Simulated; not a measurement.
# LiBC4Si, PBE0: a self-consistent calculation at fixed positions

Program: an electronic-structure code (development build), plane waves with its own PAW datasets. The cell is a known structure type with other elements put in, at an estimated volume. It was generated, and needn't be a real material.

## Input

Lengths are in Å, energies in eV and positions fractional. Keys for the starting density, mixing and convergence are left out.

```yaml
crystal:
  lattice:
    - [0.0, 4.391852, 0.0]
    - [4.391852, 0.0, 0.0]
    - [2.195926, 2.195926, -3.398991]
  atoms:
    - { symbol: Li, position: [0.5, 0.5, 0.0] }
    - { symbol: B, position: [0.75, 0.25, 0.5] }
    - { symbol: C, position: [0.283, 0.3984, 0.743] }
    - { symbol: C, position: [0.6016, 0.026, 0.257] }
    - { symbol: C, position: [0.974, 0.8586, 0.743] }
    - { symbol: C, position: [0.1414, 0.717, 0.257] }
    - { symbol: Si, position: [0.0, 0.0, 0.0] }
kpoints:
  mp_grid: { grid: [3, 3, 4], shift: [0, 0, 0] }
magnetization:
  spin_polarized: false
scf:
  occupations: { method: fermi_dirac }
hamiltonian:
  pseudopotentials: { kind: paw }
  xc: pbe0
basis:
  ecutwfc: 420
```

## Result

The hybrid ran on the mesh above. Its free energy and density were then corrected to a 5×5×5 mesh, by adding the change that a PBE run showed between the two meshes.

- Free energy: -1981.1081 eV per cell, -283.0154 eV per atom (its zero depends on the PAW datasets)
- Valence electrons: 26
- k-points at the start of the run: 19
- Spin: not polarised

Electrons near each atom are the smooth valence density's integral over a sphere (radii in Å: Li 1.40, B 1.15, C 1.06, Si 1.40). The spheres may overlap, only waves up to 11 Å⁻¹ are summed, and the values aren't ionic charges.

| Atom | Electrons |
|---|---|
| Li 1 | 3.64 |
| B 2 | 2.27 |
| C 3 | 3.66 |
| C 4 | 3.66 |
| C 5 | 3.66 |
| C 6 | 3.66 |
| Si 7 | 6.65 |

Long-wave Fourier components of the smooth valence density, as its integral over the cell times exp(-iG·r), in electrons:

| h k l | d, Å | Re | Im |
|---|---|---|---|
| 0 1 0 | 3.689 | 1.30 | 1.06 |
| 0 1 1 | 3.689 | 1.31 | -1.05 |
| 1 0 0 | 3.689 | 1.30 | -1.05 |
| 1 0 1 | 3.689 | 1.30 | 1.05 |
| 0 0 1 | 3.399 | 1.77 | 0.01 |
| 1 1 1 | 3.106 | 1.40 | 0.00 |
| 1 -1 0 | 3.106 | 1.39 | 0.00 |
| 1 1 0 | 2.293 | 2.56 | 5.15 |
| 1 1 2 | 2.293 | 2.56 | -5.16 |
| 1 -1 1 | 2.293 | 2.57 | 5.16 |
| 1 -1 -1 | 2.293 | 2.57 | -5.16 |
| 0 2 1 | 2.196 | -1.39 | 0.00 |
| 2 0 1 | 2.196 | -1.40 | 0.00 |
| 0 1 2 | 2.014 | -2.07 | -1.67 |

This state isn't known to be the ground state.
